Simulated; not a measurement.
# Cl2InCa, a composed functional: a self-consistent calculation at fixed positions

Program: an electronic-structure code (development build), plane waves with its own PAW datasets. The cell is a known structure type with other elements put in, then strained and with its atoms displaced. It was generated, and needn't be a real material.

## Input

Lengths are in Å, energies in eV and positions fractional. Keys for the starting density, mixing and convergence are left out.

```yaml
crystal:
  lattice:
    - [-0.022769, 3.655423, 3.746068]
    - [3.683974, 0.046482, 3.676817]
    - [3.68442, 3.586618, 0.046036]
  atoms:
    - { symbol: Cl, position: [0.189138, 0.228849, 0.266369] }
    - { symbol: Cl, position: [0.786635, 0.711018, 0.721792] }
    - { symbol: In, position: [0.989354, 0.978117, 0.965096] }
    - { symbol: Ca, position: [0.514282, 0.491214, 0.499499] }
kpoints:
  mp_grid: { grid: [4, 4, 4], shift: [0.5, 0.5, 0.5] }
magnetization:
  spin_polarized: false
scf:
  occupations: { method: fermi_dirac }
  lower_state_search: "off"
hamiltonian:
  pseudopotentials: { kind: paw }
  xc: { exchange: b88, correlation: pbe }
basis:
  ecutwfc: 420
```

## Result

- Free energy: -9609.8026 eV per cell, -2402.4507 eV per atom (its zero depends on the PAW datasets)
- Energy extrapolated to zero smearing: -9609.7615 eV per cell
- Valence electrons: 37
- k-points at the start of the run: 32
- Spin: not polarised

Electrons near each atom are the smooth valence density's integral over a sphere (radii in Å: Cl 1.28, In 1.40, Ca 1.40). The spheres may overlap, only waves up to 11 Å⁻¹ are summed, and the values aren't ionic charges.

| Atom | Electrons |
|---|---|
| Cl 1 | 6.21 |
| Cl 2 | 6.20 |
| In 3 | 11.38 |
| Ca 4 | 8.32 |

Long-wave Fourier components of the smooth valence density, as its integral over the cell times exp(-iG·r), in electrons:

| h k l | d, Å | Re | Im |
|---|---|---|---|
| 1 0 0 | 4.288 | 5.63 | 1.53 |
| 1 1 1 | 4.253 | 0.72 | 3.89 |
| 0 0 1 | 4.181 | 1.00 | 2.01 |
| 0 1 0 | 4.181 | 1.98 | 0.84 |
| 0 1 1 | 3.696 | 6.20 | 1.48 |
| 1 1 0 | 3.687 | 6.76 | -0.72 |
| 1 0 1 | 3.596 | 6.04 | 0.89 |
| 1 0 -1 | 2.618 | 16.5 | -1.25 |
| 2 1 1 | 2.616 | 15.4 | 4.38 |
| 1 2 1 | 2.602 | 15.5 | 6.29 |
| 1 -1 0 | 2.585 | 16.4 | -1.73 |
| 1 1 2 | 2.570 | 15.2 | 5.58 |
| 0 1 -1 | 2.535 | 16.4 | 0.54 |
| 2 1 0 | 2.244 | -0.82 | 1.31 |

This state isn't known to be the ground state.
